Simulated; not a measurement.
# CdCl2, RPBE: a self-consistent calculation at fixed positions

Program: an electronic-structure code (development build), plane waves with its own PAW datasets. The cell is a known structure type with other elements put in, at an estimated volume. It was generated, and needn't be a real material.

## Input

Lengths are in Å, energies in eV and positions fractional. Keys for the starting density, mixing and convergence are left out.

```yaml
crystal:
  lattice:
    - [1.907041, 3.303092, 0.0]
    - [-1.907041, 3.303092, 0.0]
    - [0.0, -2.202058, 6.009188]
  atoms:
    - { symbol: Cd, position: [0.0, 0.0, 0.0] }
    - { symbol: Cl, position: [0.25, 0.25, 0.75] }
    - { symbol: Cl, position: [0.75, 0.75, 0.25] }
kpoints:
  mp_grid: { grid: [6, 6, 3], shift: [0.0, 0.0, 0.0] }
magnetization:
  spin_polarized: false
scf:
  occupations: { method: fermi_dirac }
  lower_state_search: "off"
hamiltonian:
  pseudopotentials: { kind: paw }
  xc: rpbe
basis:
  ecutwfc: 420
```

## Result

- Free energy: -10432.4420 eV per cell, -3477.4807 eV per atom (its zero depends on the PAW datasets)
- Energy extrapolated to zero smearing: -10432.4420 eV per cell
- Valence electrons: 34
- k-points at the start of the run: 34
- Spin: not polarised

Electrons near each atom are the smooth valence density's integral over a sphere (radii in Å: Cd 1.40, Cl 1.28). The spheres may overlap, only waves up to 11 Å⁻¹ are summed, and the values aren't ionic charges.

| Atom | Electrons |
|---|---|
| Cd 1 | 18.56 |
| Cl 2 | 6.22 |
| Cl 3 | 6.22 |

Long-wave Fourier components of the smooth valence density, as its integral over the cell times exp(-iG·r), in electrons:

| h k l | d, Å | Re | Im |
|---|---|---|---|
| 0 0 1 | 6.009 | 17.7 | 0.00 |
| 1 0 0 | 3.249 | 14.1 | 0.00 |
| 1 1 -1 | 3.249 | 14.1 | 0.00 |
| 0 1 0 | 3.249 | 14.1 | 0.00 |
| 1 0 -1 | 3.101 | 6.35 | 0.00 |
| 0 1 -1 | 3.101 | 6.35 | 0.00 |
| 1 1 0 | 3.101 | 6.35 | 0.00 |
| 0 0 2 | 3.005 | 6.45 | 0.00 |
| 1 0 1 | 2.664 | 18.2 | 0.00 |
| 0 1 1 | 2.664 | 18.2 | 0.00 |
| 1 1 -2 | 2.664 | 18.2 | 0.00 |
| 0 1 -2 | 2.436 | 11.4 | 0.00 |
| 1 0 -2 | 2.436 | 11.4 | 0.00 |
| 1 1 1 | 2.436 | 11.4 | 0.00 |

This state isn't known to be the ground state.
